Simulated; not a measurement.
# Au5Eu, PBE +U: a self-consistent calculation at fixed positions

Program: an electronic-structure code (development build), plane waves with its own PAW datasets. The cell is strained, with displaced atoms. It was generated, and needn't be a real material.

## Input

Lengths are in Å, energies in eV and positions fractional. Keys for the starting density, mixing and convergence are left out.

```yaml
crystal:
  lattice:
    - [5.576652, -0.001301, 0.000266]
    - [-2.789452, 4.831925, 0.000713]
    - [0.000218, 0.000802, 4.570592]
  atoms:
    - { symbol: Au, position: [0.334566, 0.683361, 0.03339] }
    - { symbol: Au, position: [0.658741, 0.334044, 0.00425] }
    - { symbol: Eu, position: [0.999753, 0.001422, 0.024774] }
    - { symbol: Au, position: [0.470187, 0.99232, 0.506169] }
    - { symbol: Au, position: [0.500903, 0.492508, 0.486304] }
    - { symbol: Au, position: [0.995424, 0.504526, 0.534795] }
kpoints:
  mp_grid: { grid: [4, 4, 4], shift: [0.0, 0.0, 0.5] }
magnetization:
  spin_polarized: true
scf:
  occupations: { method: cold, width: 0.0713 }
hamiltonian:
  pseudopotentials: { kind: paw }
  xc: pbe
  hubbard:
    projectors: all-electron-ortho-atomic
    sites: [{ species: Eu, l: f, u_eff: 3.76 }]
basis:
  ecutwfc: 420
```

## Result

- Free energy: -74515.0655 eV per cell, -12419.1776 eV per atom (its zero depends on the PAW datasets)
- Energy extrapolated to zero smearing: -74515.0668 eV per cell
- Valence electrons: 112
- k-points at the start of the run: 32
- Spin: collinear
- Total spin moment of the cell: about 7.1 μB

Electrons near each atom are the smooth valence density's integral over a sphere (radii in Å: Au 1.40, Eu 1.40). The spheres may overlap, only waves up to 11 Å⁻¹ are summed, and the values aren't ionic charges. The spin moments are the program's own, from other spheres that don't overlap.

| Atom | Electrons | Spin moment, μB |
|---|---|---|
| Au 1 | 17.95 | -0.01 |
| Au 2 | 17.95 | -0.01 |
| Eu 3 | 14.80 | 6.90 |
| Au 4 | 17.97 | 0.00 |
| Au 5 | 17.95 | 0.00 |
| Au 6 | 17.94 | 0.00 |

Eigenvalues of the Hubbard occupation matrices (spin up; spin down):

- Eu 3 4f: 0.99 0.99 0.99 0.99 0.99 0.99 0.99; 0.00 0.00 0.00 0.00 0.00 0.00 0.00

Long-wave Fourier components of the smooth valence density, as the integral over the cell of the density times exp(-iG·r), in electrons:

| h k l | d, Å | Re | Im |
|---|---|---|---|
| 0 1 0 | 4.831 | -16.6 | 1.13 |
| 1 -1 0 | 4.831 | -18.4 | -4.98 |
| 1 0 0 | 4.829 | -18.5 | -2.71 |
| 0 0 1 | 4.571 | -2.35 | -3.00 |
| 0 1 1 | 3.321 | 13.3 | -1.65 |
| 1 -1 -1 | 3.320 | 7.76 | 6.33 |
| 1 -1 1 | 3.320 | 11.8 | -2.27 |
| 1 0 1 | 3.320 | 8.03 | 5.18 |
| 0 1 -1 | 3.320 | 9.42 | 1.49 |
| 1 0 -1 | 3.319 | 12.0 | -1.35 |
| 1 -2 0 | 2.790 | 19.8 | 4.04 |
| 1 1 0 | 2.788 | 20.2 | -2.92 |
| 2 -1 0 | 2.788 | 19.3 | 5.40 |
| 0 2 0 | 2.416 | 24.8 | 2.29 |

This state isn't known to be the ground state.
